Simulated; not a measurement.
# WSr2O6In, PBE: a self-consistent calculation at fixed positions

Program: an electronic-structure code (development build), plane waves with its own PAW datasets. The cell is a known structure type with other elements put in, then strained and with its atoms displaced. It was generated, and needn't be a real material.

## Input

Lengths are in Å, energies in eV and positions fractional. Keys for the starting density, mixing and convergence are left out.

```yaml
crystal:
  lattice:
    - [0.017246, 4.089917, 4.057194]
    - [4.073274, 0.035962, 4.038478]
    - [4.115393, 4.11332, -0.006156]
  atoms:
    - { symbol: W, position: [0.006983, 0.997802, 0.994294] }
    - { symbol: Sr, position: [0.248584, 0.236694, 0.259661] }
    - { symbol: Sr, position: [0.751201, 0.765387, 0.748033] }
    - { symbol: O, position: [0.752764, 0.253497, 0.247865] }
    - { symbol: O, position: [0.243848, 0.762675, 0.250717] }
    - { symbol: O, position: [0.249907, 0.745789, 0.744955] }
    - { symbol: O, position: [0.763445, 0.255254, 0.740257] }
    - { symbol: O, position: [0.261932, 0.246913, 0.748949] }
    - { symbol: O, position: [0.756708, 0.744972, 0.247689] }
    - { symbol: In, position: [0.512301, 0.490093, 0.505915] }
kpoints:
  mp_grid: { grid: [4, 4, 4], shift: [0.5, 0.5, 0.5] }
magnetization:
  spin_polarized: false
scf:
  occupations: { method: fermi_dirac }
  lower_state_search: "off"
hamiltonian:
  pseudopotentials: { kind: paw }
  xc: pbe
basis:
  ecutwfc: 420
```

## Result

- Free energy: -26482.6130 eV per cell, -2648.2613 eV per atom (its zero depends on the PAW datasets)
- Energy extrapolated to zero smearing: -26482.5126 eV per cell
- Valence electrons: 83
- k-points at the start of the run: 32
- Spin: not polarised

Electrons near each atom are the smooth valence density's integral over a sphere (radii in Å: W 1.40, Sr 1.40, O 0.95, In 1.40). The spheres may overlap, only waves up to 11 Å⁻¹ are summed, and the values aren't ionic charges.

| Atom | Electrons |
|---|---|
| W 1 | 12.70 |
| Sr 2 | 7.99 |
| Sr 3 | 7.99 |
| O 4 | 5.71 |
| O 5 | 5.70 |
| O 6 | 5.72 |
| O 7 | 5.75 |
| O 8 | 5.73 |
| O 9 | 5.73 |
| In 10 | 12.31 |

Long-wave Fourier components of the smooth valence density, as its integral over the cell times exp(-iG·r), in electrons:

| h k l | d, Å | Re | Im |
|---|---|---|---|
| 0 0 1 | 4.731 | -0.65 | 0.71 |
| 1 1 1 | 4.721 | -1.27 | 0.58 |
| 1 0 0 | 4.695 | 0.99 | 0.32 |
| 0 1 0 | 4.666 | 1.43 | -0.51 |
| 0 1 1 | 4.085 | 16.7 | 0.92 |
| 1 0 1 | 4.083 | 16.7 | -1.25 |
| 1 1 0 | 4.051 | 16.7 | -0.90 |
| 1 1 2 | 2.909 | 14.2 | -1.11 |
| 1 0 -1 | 2.885 | 14.0 | -0.18 |
| 2 1 1 | 2.880 | 14.0 | -0.02 |
| 0 1 -1 | 2.871 | 13.9 | 1.17 |
| 1 2 1 | 2.868 | 13.9 | -1.24 |
| 1 -1 0 | 2.867 | 13.9 | -2.29 |
| 0 1 2 | 2.475 | -1.09 | 0.61 |

This state isn't known to be the ground state.
